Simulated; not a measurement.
# Cl6Cs2Nd, PBE: a self-consistent calculation at fixed positions

Program: an electronic-structure code (development build), plane waves with its own PAW datasets. The cell is a known structure type with other elements put in, then strained and with its atoms displaced. It was generated, and needn't be a real material.

## Input

Lengths are in Å, energies in eV and positions fractional. Keys for the starting density, mixing and convergence are left out.

```yaml
crystal:
  lattice:
    - [3.788732, 6.641469, -0.008788]
    - [-3.812738, 6.655329, 0.045823]
    - [-0.044012, 0.017233, 6.159421]
  atoms:
    - { symbol: Cl, position: [0.181264, 0.635234, 0.261015] }
    - { symbol: Cl, position: [0.18537, 0.164116, 0.213386] }
    - { symbol: Cl, position: [0.630302, 0.178861, 0.232817] }
    - { symbol: Cl, position: [0.815735, 0.365242, 0.779439] }
    - { symbol: Cl, position: [0.336071, 0.832114, 0.765982] }
    - { symbol: Cl, position: [0.804535, 0.814239, 0.781842] }
    - { symbol: Cs, position: [0.324601, 0.3763, 0.744779] }
    - { symbol: Cs, position: [0.683384, 0.654944, 0.266436] }
    - { symbol: Nd, position: [0.977407, 0.007207, 0.030799] }
kpoints:
  mp_grid: { grid: [3, 3, 3], shift: [0.5, 0.0, 0.0] }
magnetization:
  spin_polarized: false
scf:
  occupations: { method: fermi_dirac, width: 0.0109 }
  lower_state_search: "off"
hamiltonian:
  pseudopotentials: { kind: paw }
  xc: pbe
basis:
  ecutwfc: 420
```

## Result

- Free energy: -25164.7467 eV per cell, -2796.0830 eV per atom (its zero depends on the PAW datasets)
- Energy extrapolated to zero smearing: -25164.7288 eV per cell
- Valence electrons: 74
- k-points at the start of the run: 14
- Spin: not polarised

Electrons near each atom are the smooth valence density's integral over a sphere (radii in Å: Cl 1.28, Cs 1.40, Nd 1.40). The spheres may overlap, only waves up to 11 Å⁻¹ are summed, and the values aren't ionic charges.

| Atom | Electrons |
|---|---|
| Cl 1 | 6.17 |
| Cl 2 | 6.16 |
| Cl 3 | 6.19 |
| Cl 4 | 6.15 |
| Cl 5 | 6.13 |
| Cl 6 | 6.15 |
| Cs 7 | 6.68 |
| Cs 8 | 6.68 |
| Nd 9 | 11.35 |

Long-wave Fourier components of the smooth valence density, as its integral over the cell times exp(-iG·r), in electrons:

| h k l | d, Å | Re | Im |
|---|---|---|---|
| 1 1 0 | 6.648 | 7.87 | 1.38 |
| 0 1 0 | 6.609 | 5.75 | 0.60 |
| 1 0 0 | 6.589 | 7.57 | 1.13 |
| 0 0 1 | 6.159 | 14.5 | -2.05 |
| 0 1 1 | 4.540 | 8.24 | -4.72 |
| 1 1 1 | 4.531 | 10.6 | -0.93 |
| 1 0 -1 | 4.521 | 10.7 | 3.64 |
| 1 1 -1 | 4.506 | 6.85 | 0.47 |
| 1 0 1 | 4.478 | 8.78 | 0.43 |
| 0 1 -1 | 4.472 | 13.2 | 0.95 |
| 1 2 0 | 3.835 | 8.04 | -2.71 |
| 2 1 0 | 3.823 | 8.38 | -1.94 |
| 1 -1 0 | 3.800 | 7.82 | 0.48 |
| 2 2 0 | 3.324 | -8.79 | 1.51 |

A later search on this cell and these settings reached a state 1.2 meV per atom lower, so the state above isn't the ground state.
